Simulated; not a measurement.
# Hg4Sb4Fe4, PBE with spin-orbit coupling: a self-consistent calculation at fixed positions

Program: an electronic-structure code (development build), plane waves with its own PAW datasets. The cell is a known structure type with other elements put in, then strained and with its atoms displaced. It was generated, and needn't be a real material.

## Input

Lengths are in Å, energies in eV and positions fractional. Keys for the starting density, mixing and convergence are left out.

```yaml
crystal:
  lattice:
    - [7.014293, -0.028846, -0.012489]
    - [-0.028846, 6.964208, -0.0211]
    - [-0.012489, -0.0211, 6.946576]
  atoms:
    - { symbol: Hg, position: [0.03054, 0.013071, 0.981199] }
    - { symbol: Hg, position: [0.518216, 0.978576, 0.559819] }
    - { symbol: Hg, position: [0.507485, 0.496122, 0.026231] }
    - { symbol: Hg, position: [0.024922, 0.550088, 0.500353] }
    - { symbol: Sb, position: [0.412291, 0.353494, 0.385173] }
    - { symbol: Sb, position: [0.096673, 0.623889, 0.893447] }
    - { symbol: Sb, position: [0.88648, 0.138642, 0.586501] }
    - { symbol: Sb, position: [0.646378, 0.887708, 0.127517] }
    - { symbol: Fe, position: [0.68869, 0.636322, 0.624249] }
    - { symbol: Fe, position: [0.899083, 0.382836, 0.076277] }
    - { symbol: Fe, position: [0.116591, 0.875821, 0.415582] }
    - { symbol: Fe, position: [0.366641, 0.144572, 0.890178] }
kpoints:
  mp_grid: { grid: [3, 3, 3], shift: [0.5, 0.5, 0.0] }
magnetization:
  noncollinear: true
  spin_orbit: true
scf:
  occupations: { method: fermi_dirac, width: 0.0562 }
hamiltonian:
  pseudopotentials: { kind: paw_fr }
  xc: pbe
basis:
  ecutwfc: 420
```

## Result

- Free energy: -99271.1310 eV per cell, -8272.5942 eV per atom (its zero depends on the PAW datasets)
- Energy extrapolated to zero smearing: -99270.9194 eV per cell
- Valence electrons: 204
- k-points at the start of the run: 14
- Spin: spinor wavefunctions, with every site's spin moment under 0.01 μB

Electrons near each atom are the smooth valence density's integral over a sphere (radii in Å: Hg 1.40, Sb 1.40, Fe 1.40). The spheres may overlap, only waves up to 11 Å⁻¹ are summed, and the values aren't ionic charges.

| Atom | Electrons |
|---|---|
| Hg 1 | 18.62 |
| Hg 2 | 18.60 |
| Hg 3 | 18.59 |
| Hg 4 | 18.70 |
| Sb 5 | 12.90 |
| Sb 6 | 13.02 |
| Sb 7 | 12.94 |
| Sb 8 | 12.86 |
| Fe 9 | 15.03 |
| Fe 10 | 15.11 |
| Fe 11 | 15.16 |
| Fe 12 | 15.07 |

Long-wave Fourier components of the smooth valence density, as its integral over the cell times exp(-iG·r), in electrons:

| h k l | d, Å | Re | Im |
|---|---|---|---|
| 1 0 0 | 7.014 | 8.69 | 2.95 |
| 0 1 0 | 6.964 | 0.79 | 3.33 |
| 0 0 1 | 6.946 | 0.49 | 8.24 |
| 1 -1 0 | 4.962 | 3.01 | -14.7 |
| 1 0 -1 | 4.945 | -0.40 | -5.37 |
| 0 1 -1 | 4.933 | -3.88 | -21.1 |
| 1 0 1 | 4.927 | -1.80 | -2.82 |
| 1 1 0 | 4.922 | -8.81 | 2.19 |
| 0 1 1 | 4.903 | -7.26 | -8.34 |
| 1 -1 1 | 4.041 | 28.4 | -2.87 |
| 1 -1 -1 | 4.035 | 19.3 | 5.77 |
| 1 1 -1 | 4.029 | 13.0 | 2.26 |
| 1 1 1 | 4.003 | 24.2 | -23.5 |
| 2 0 0 | 3.507 | 55.6 | -11.1 |

This state isn't known to be the ground state.
